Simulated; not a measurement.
# Al3Lu2Si2, a composed functional: a self-consistent calculation at fixed positions

Program: an electronic-structure code (development build), plane waves with its own PAW datasets. The cell is a known structure type with other elements put in, then strained and with its atoms displaced. It was generated, and needn't be a real material.

## Input

Lengths are in Å, energies in eV and positions fractional. Keys for the starting density, mixing and convergence are left out.

```yaml
crystal:
  lattice:
    - [-0.061528, 3.810529, -0.087225]
    - [5.090926, -1.982379, 0.155228]
    - [1.054917, 0.121971, -6.554282]
  atoms:
    - { symbol: Al, position: [0.02913, 0.001656, 0.036493] }
    - { symbol: Lu, position: [0.576626, 0.216135, 0.695976] }
    - { symbol: Lu, position: [0.357589, 0.738056, 0.308571] }
    - { symbol: Al, position: [0.290422, 0.606015, 0.846748] }
    - { symbol: Al, position: [0.701629, 0.374572, 0.113784] }
    - { symbol: Si, position: [0.117556, 0.194078, 0.328257] }
    - { symbol: Si, position: [0.897845, 0.767766, 0.651148] }
kpoints:
  mp_grid: { grid: [3, 2, 2], shift: [0, 0, 0] }
magnetization:
  spin_polarized: false
scf:
  occupations: { method: fermi_dirac }
hamiltonian:
  pseudopotentials: { kind: paw }
  xc: { preset: r2scan0, exx: 0.056 }
basis:
  ecutwfc: 500
```

## Result

The hybrid ran on the mesh above. Its free energy and density were then corrected to a 5×4×3 mesh, by adding the change that an r2SCAN run showed between the two meshes.

- Free energy: -32386.7532 eV per cell, -4626.6790 eV per atom (its zero depends on the PAW datasets)
- Valence electrons: 67
- k-points at the start of the run: 8
- Spin: not polarised

Electrons near each atom are the smooth valence density's integral over a sphere (radii in Å: Al 1.40, Lu 1.40, Si 1.40). The spheres may overlap, only waves up to 11 Å⁻¹ are summed, and the values aren't ionic charges.

| Atom | Electrons |
|---|---|
| Al 1 | 2.32 |
| Lu 2 | 22.98 |
| Lu 3 | 23.01 |
| Al 4 | 2.33 |
| Al 5 | 2.32 |
| Si 6 | 3.63 |
| Si 7 | 3.55 |

Long-wave Fourier components of the smooth valence density, as its integral over the cell times exp(-iG·r), in electrons:

| h k l | d, Å | Re | Im |
|---|---|---|---|
| 0 0 1 | 6.571 | -14.0 | -0.11 |
| 0 1 0 | 5.011 | 3.18 | 0.39 |
| 0 1 1 | 4.280 | 31.4 | 3.18 |
| 0 1 -1 | 3.743 | -32.9 | -5.46 |
| 1 -1 0 | 3.604 | -23.2 | -2.26 |
| 1 0 0 | 3.515 | -25.4 | -6.27 |
| 0 0 2 | 3.286 | -28.3 | 0.24 |
| 1 0 1 | 3.220 | -12.8 | -2.47 |
| 1 -1 -1 | 3.171 | -17.0 | -0.67 |
| 1 -1 1 | 3.148 | 32.1 | 1.16 |
| 1 0 -1 | 2.991 | 28.8 | 6.58 |
| 0 1 2 | 2.940 | -22.1 | -2.74 |
| 0 1 -2 | 2.588 | 17.5 | 3.26 |
| 1 -2 0 | 2.559 | 20.8 | -1.56 |

This state isn't known to be the ground state.
